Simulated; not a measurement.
# Ge4Ca2Be4, LDA: a self-consistent calculation at fixed positions

Program: an electronic-structure code (development build), plane waves with its own PAW datasets. The cell is strained, with displaced atoms. It was generated, and needn't be a real material.

## Input

Lengths are in Å, energies in eV and positions fractional. Keys for the starting density, mixing and convergence are left out.

```yaml
crystal:
  lattice:
    - [4.027146, -0.015495, 0.013567]
    - [-0.015495, 3.981928, 0.014606]
    - [0.03348, 0.036042, 9.741463]
  atoms:
    - { symbol: Ge, position: [0.247776, 0.246543, 0.367777] }
    - { symbol: Ge, position: [0.739059, 0.745989, 0.632304] }
    - { symbol: Ca, position: [0.244025, 0.256307, 0.750532] }
    - { symbol: Ca, position: [0.745866, 0.739004, 0.254169] }
    - { symbol: Be, position: [0.250123, 0.244168, 0.110024] }
    - { symbol: Be, position: [0.751167, 0.751336, 0.893327] }
    - { symbol: Ge, position: [0.747695, 0.248835, 0.001106] }
    - { symbol: Ge, position: [0.255449, 0.756846, 0.001593] }
    - { symbol: Be, position: [0.745738, 0.24645, 0.497617] }
    - { symbol: Be, position: [0.253326, 0.746088, 0.495206] }
kpoints:
  mp_grid: { grid: [5, 5, 2], shift: [0.0, 0.5, 0.0] }
magnetization:
  spin_polarized: false
scf:
  occupations: { method: fermi_dirac, width: 0.0622 }
  lower_state_search: "off"
hamiltonian:
  pseudopotentials: { kind: paw }
  xc: lda
basis:
  ecutwfc: 420
```

## Result

- Free energy: -20763.7732 eV per cell, -2076.3773 eV per atom (its zero depends on the PAW datasets)
- Energy extrapolated to zero smearing: -20763.7551 eV per cell
- Valence electrons: 84
- k-points at the start of the run: 26
- Spin: not polarised

Electrons near each atom are the smooth valence density's integral over a sphere (radii in Å: Ge 1.40, Ca 1.40, Be 1.31). The spheres may overlap, only waves up to 11 Å⁻¹ are summed, and the values aren't ionic charges.

| Atom | Electrons |
|---|---|
| Ge 1 | 13.16 |
| Ge 2 | 13.11 |
| Ca 3 | 8.56 |
| Ca 4 | 8.57 |
| Be 5 | 2.20 |
| Be 6 | 2.19 |
| Ge 7 | 13.23 |
| Ge 8 | 13.23 |
| Be 9 | 1.87 |
| Be 10 | 1.87 |

Long-wave Fourier components of the smooth valence density, as its integral over the cell times exp(-iG·r), in electrons:

| h k l | d, Å | Re | Im |
|---|---|---|---|
| 0 0 1 | 9.741 | 7.71 | -0.33 |
| 0 0 2 | 4.870 | 9.29 | 0.15 |
| 1 0 0 | 4.027 | -1.12 | -0.02 |
| 0 1 0 | 3.982 | -0.19 | -0.02 |
| 1 0 1 | 3.731 | -4.19 | -0.39 |
| 1 0 -1 | 3.712 | 4.05 | 0.08 |
| 0 1 1 | 3.695 | -3.41 | -0.39 |
| 0 1 -1 | 3.676 | 4.64 | 0.02 |
| 0 0 3 | 3.247 | 34.9 | -0.61 |
| 1 0 2 | 3.114 | 17.6 | 0.86 |
| 0 1 2 | 3.094 | 19.3 | 0.43 |
| 1 0 -2 | 3.093 | -18.6 | -0.79 |
| 0 1 -2 | 3.072 | -17.0 | -0.39 |
| 1 -1 0 | 2.842 | 10.6 | 0.37 |

This state isn't known to be the ground state.
